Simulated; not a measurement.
# Cd2Au2, r2SCAN: a self-consistent calculation at fixed positions

Program: an electronic-structure code (development build), plane waves with its own PAW datasets. The cell is a crystal's, with a point defect. It was generated, and needn't be a real material.

## Input

Lengths are in Å, energies in eV and positions fractional. Keys for the starting density, mixing and convergence are left out.

```yaml
crystal:
  lattice:
    - [6.734397, -0.014095, 0.001001]
    - [-0.007048, 3.354255, 0.008695]
    - [0.0005, 0.008695, 3.388246]
  atoms:
    - { symbol: Cd, position: [0.998639, 0.988504, 0.996295] }
    - { symbol: Au, position: [0.491959, 0.998486, 0.016596] }
    - { symbol: Au, position: [0.241186, 0.48133, 0.50808] }
    - { symbol: Cd, position: [0.74589, 0.508572, 0.479806] }
kpoints:
  mp_grid: { grid: [3, 5, 5], shift: [0.5, 0.0, 0.5] }
magnetization:
  spin_polarized: false
scf:
  occupations: { method: fermi_dirac }
  lower_state_search: "off"
hamiltonian:
  pseudopotentials: { kind: paw }
  xc: r2scan
basis:
  ecutwfc: 500
```

## Result

- Free energy: -42863.7052 eV per cell, -10715.9263 eV per atom (its zero depends on the PAW datasets)
- Energy extrapolated to zero smearing: -42863.6857 eV per cell
- Valence electrons: 78
- k-points at the start of the run: 38
- Spin: not polarised

Electrons near each atom are the smooth valence density's integral over a sphere (radii in Å: Cd 1.40, Au 1.40). The spheres may overlap, only waves up to 11 Å⁻¹ are summed, and the values aren't ionic charges.

| Atom | Electrons |
|---|---|
| Cd 1 | 18.79 |
| Au 2 | 17.82 |
| Au 3 | 17.83 |
| Cd 4 | 18.77 |

Long-wave Fourier components of the smooth valence density, as its integral over the cell times exp(-iG·r), in electrons:

| h k l | d, Å | Re | Im |
|---|---|---|---|
| 1 0 0 | 6.734 | 1.59 | 0.40 |
| 0 0 1 | 3.388 | 0.06 | -2.20 |
| 2 0 0 | 3.367 | 0.04 | -0.67 |
| 0 1 0 | 3.354 | 0.07 | 0.44 |
| 1 0 1 | 3.027 | 3.68 | -0.42 |
| 1 0 -1 | 3.026 | -0.84 | -3.69 |
| 1 -1 0 | 3.007 | 3.47 | -3.00 |
| 1 1 0 | 2.997 | -0.75 | -1.47 |
| 0 1 1 | 2.390 | 40.6 | 1.62 |
| 2 0 1 | 2.389 | 40.5 | 2.96 |
| 2 0 -1 | 2.388 | 40.4 | 2.44 |
| 2 -1 0 | 2.381 | 40.5 | 1.34 |
| 0 1 -1 | 2.378 | 40.2 | 1.11 |
| 2 1 0 | 2.371 | 40.1 | 4.03 |

This state isn't known to be the ground state.
